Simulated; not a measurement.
# HfAg2Sn2, a composed functional: a self-consistent calculation at fixed positions

Program: an electronic-structure code (development build), plane waves with its own PAW datasets. The cell is a known structure type with other elements put in, at an estimated volume, with no exact symmetry. It was generated, and needn't be a real material.

## Input

Lengths are in Å, energies in eV and positions fractional. Keys for the starting density, mixing and convergence are left out.

```yaml
crystal:
  lattice:
    - [0.02575096, 4.47813479, 0.02508826]
    - [4.86148909, 0.02575096, 0.1201387]
    - [2.30187747, 2.22234338, -5.01076578]
  atoms:
    - { symbol: Hf, position: [0.9845, 0.983123, 0.008818] }
    - { symbol: Ag, position: [0.76958, 0.251399, 0.501896] }
    - { symbol: Ag, position: [0.257807, 0.764411, 0.491811] }
    - { symbol: Sn, position: [0.391768, 0.367381, 0.236567] }
    - { symbol: Sn, position: [0.617333, 0.610676, 0.758097] }
kpoints:
  mp_grid: { grid: [5, 4, 4], shift: [0.5, 0.0, 0.5] }
magnetization:
  spin_polarized: false
scf:
  occupations: { method: cold, width: 0.2656 }
  lower_state_search: "off"
hamiltonian:
  pseudopotentials: { kind: paw }
  xc: { exchange: { rpbe: 0.43, b88: 0.57 }, correlation: pbe }
basis:
  ecutwfc: 420
```

## Result

- Free energy: -43031.7115 eV per cell, -8606.3423 eV per atom (its zero depends on the PAW datasets)
- Energy extrapolated to zero smearing: -43031.7099 eV per cell
- Valence electrons: 92
- k-points at the start of the run: 40
- Spin: not polarised

Electrons near each atom are the smooth valence density's integral over a sphere (radii in Å: Hf 1.40, Ag 1.40, Sn 1.40). The spheres may overlap, only waves up to 11 Å⁻¹ are summed, and the values aren't ionic charges.

| Atom | Electrons |
|---|---|
| Hf 1 | 23.58 |
| Ag 2 | 18.24 |
| Ag 3 | 18.24 |
| Sn 4 | 12.56 |
| Sn 5 | 12.56 |

Long-wave Fourier components of the smooth valence density, as its integral over the cell times exp(-iG·r), in electrons:

| h k l | d, Å | Re | Im |
|---|---|---|---|
| 0 0 1 | 5.078 | -9.04 | -1.84 |
| 0 1 0 | 4.473 | 6.91 | 1.12 |
| 0 1 1 | 4.294 | 5.07 | -0.26 |
| 1 0 0 | 4.114 | 5.91 | 2.35 |
| 1 0 1 | 4.081 | 4.01 | 1.17 |
| 1 1 1 | 3.309 | 8.94 | 6.86 |
| 1 -1 0 | 3.275 | 8.88 | -0.88 |
| 0 1 -1 | 2.848 | 24.7 | 3.33 |
| 1 1 0 | 2.830 | 41.7 | 0.15 |
| 1 -1 1 | 2.787 | 40.2 | -1.46 |
| 1 1 2 | 2.719 | 39.7 | -0.72 |
| 1 -1 -1 | 2.718 | 41.1 | -0.76 |
| 1 0 -1 | 2.715 | 24.6 | 2.07 |
| 0 1 2 | 2.711 | 24.7 | 0.86 |

This state isn't known to be the ground state.
